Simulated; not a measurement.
# EuHg2, PBE: a self-consistent calculation at fixed positions

Program: an electronic-structure code (development build), plane waves with its own PAW datasets. The cell matches entry 1524568 of the Crystallography Open Database, at 0.978 times its volume per atom.

## Input

Lengths are in Å, energies in eV and positions fractional. Keys for the starting density, mixing and convergence are left out.

```yaml
crystal:
  lattice:
    - [4.932948, 0.0, 0.0]
    - [-2.466474, 4.272062, 0.0]
    - [0.0, 0.0, 3.677378]
  atoms:
    - { symbol: Eu, position: [0.0, 0.0, 0.0] }
    - { symbol: Hg, position: [0.3333, 0.6667, 0.5] }
    - { symbol: Hg, position: [0.6666, 0.3333, 0.5] }
kpoints:
  mp_grid: { grid: [4, 4, 5], shift: [0.0, 0.0, 0.5] }
magnetization:
  spin_polarized: false
scf:
  occupations: { method: cold, width: 0.0628 }
  lower_state_search: "off"
hamiltonian:
  pseudopotentials: { kind: paw }
  xc: pbe
basis:
  ecutwfc: 420
```

## Result

- Free energy: -36387.6033 eV per cell, -12129.2011 eV per atom (its zero depends on the PAW datasets)
- Energy extrapolated to zero smearing: -36387.5993 eV per cell
- Valence electrons: 57
- k-points at the start of the run: 21
- Spin: not polarised

Electrons near each atom are the smooth valence density's integral over a sphere (radii in Å: Eu 1.40, Hg 1.40). The spheres may overlap, only waves up to 11 Å⁻¹ are summed, and the values aren't ionic charges.

| Atom | Electrons |
|---|---|
| Eu 1 | 14.70 |
| Hg 2 | 18.66 |
| Hg 3 | 18.66 |

Long-wave Fourier components of the smooth valence density, as its integral over the cell times exp(-iG·r), in electrons:

| h k l | d, Å | Re | Im |
|---|---|---|---|
| 0 1 0 | 4.272 | -3.34 | 0.00 |
| 1 0 0 | 4.272 | -3.35 | 0.00 |
| 1 -1 0 | 4.272 | -3.35 | 0.00 |
| 0 0 1 | 3.677 | -17.6 | 0.00 |
| 0 1 1 | 2.787 | 20.7 | 0.00 |
| 0 1 -1 | 2.787 | 20.7 | 0.00 |
| 1 0 1 | 2.787 | 20.7 | 0.00 |
| 1 0 -1 | 2.787 | 20.7 | 0.00 |
| 1 -1 1 | 2.787 | 20.7 | 0.00 |
| 1 -1 -1 | 2.787 | 20.7 | 0.00 |
| 1 1 0 | 2.466 | 28.4 | 0.01 |
| 1 -2 0 | 2.466 | 28.4 | 0.01 |
| 2 -1 0 | 2.466 | 28.4 | 0.01 |
| 0 2 0 | 2.136 | -1.95 | 0.00 |

A later search on this cell and these settings reached a state 19 meV per atom lower, so the state above isn't the ground state.
